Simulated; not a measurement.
# GeRbI3, r2SCAN: a self-consistent calculation at fixed positions

Program: an electronic-structure code (development build), plane waves with its own PAW datasets. The cell is a crystal's, with a point defect. It was generated, and needn't be a real material.

## Input

Lengths are in Å, energies in eV and positions fractional. Keys for the starting density, mixing and convergence are left out.

```yaml
crystal:
  lattice:
    - [5.827151, -0.060762, 0.065706]
    - [-0.060762, 5.766049, 0.011577]
    - [0.065706, 0.011577, 5.816236]
  atoms:
    - { symbol: Ge, position: [0.003694, 0.008756, 0.003572] }
    - { symbol: Rb, position: [0.509805, 0.515615, 0.496245] }
    - { symbol: I, position: [0.497427, 0.00283, 0.995098] }
    - { symbol: I, position: [0.984097, 0.501536, 0.995932] }
    - { symbol: I, position: [0.992509, 0.002459, 0.501501] }
kpoints:
  mp_grid: { grid: [3, 3, 3], shift: [0.5, 0.0, 0.0] }
magnetization:
  spin_polarized: false
scf:
  occupations: { method: fermi_dirac, width: 0.1199 }
  lower_state_search: "off"
hamiltonian:
  pseudopotentials: { kind: paw }
  xc: r2scan
basis:
  ecutwfc: 500
```

## Result

- Free energy: -30169.2950 eV per cell, -6033.8590 eV per atom (its zero depends on the PAW datasets)
- Energy extrapolated to zero smearing: -30169.2947 eV per cell
- Valence electrons: 74
- k-points at the start of the run: 14
- Spin: not polarised

Electrons near each atom are the smooth valence density's integral over a sphere (radii in Å: Ge 1.40, Rb 1.40, I 1.40). The spheres may overlap, only waves up to 11 Å⁻¹ are summed, and the values aren't ionic charges.

| Atom | Electrons |
|---|---|
| Ge 1 | 12.56 |
| Rb 2 | 7.42 |
| I 3 | 15.13 |
| I 4 | 15.10 |
| I 5 | 15.10 |

Long-wave Fourier components of the smooth valence density, as the integral over the cell of the density times exp(-iG·r), in electrons:

| h k l | d, Å | Re | Im |
|---|---|---|---|
| 1 0 0 | 5.825 | 19.8 | 2.05 |
| 0 0 1 | 5.815 | 19.9 | 0.52 |
| 0 1 0 | 5.765 | 19.9 | -0.33 |
| 1 0 1 | 4.163 | 3.92 | -0.23 |
| 1 -1 0 | 4.141 | 4.06 | -0.47 |
| 0 1 1 | 4.103 | 3.98 | -1.00 |
| 0 1 -1 | 4.085 | 3.96 | -1.13 |
| 1 0 -1 | 4.070 | 3.95 | -0.09 |
| 1 1 0 | 4.055 | 3.93 | -2.47 |
| 1 -1 1 | 3.394 | -27.9 | -3.01 |
| 1 1 1 | 3.356 | -27.7 | -2.22 |
| 1 -1 -1 | 3.353 | -27.7 | -1.27 |
| 1 1 -1 | 3.297 | -27.2 | -0.51 |
| 2 0 0 | 2.913 | 42.7 | 2.27 |

This state isn't known to be the ground state.
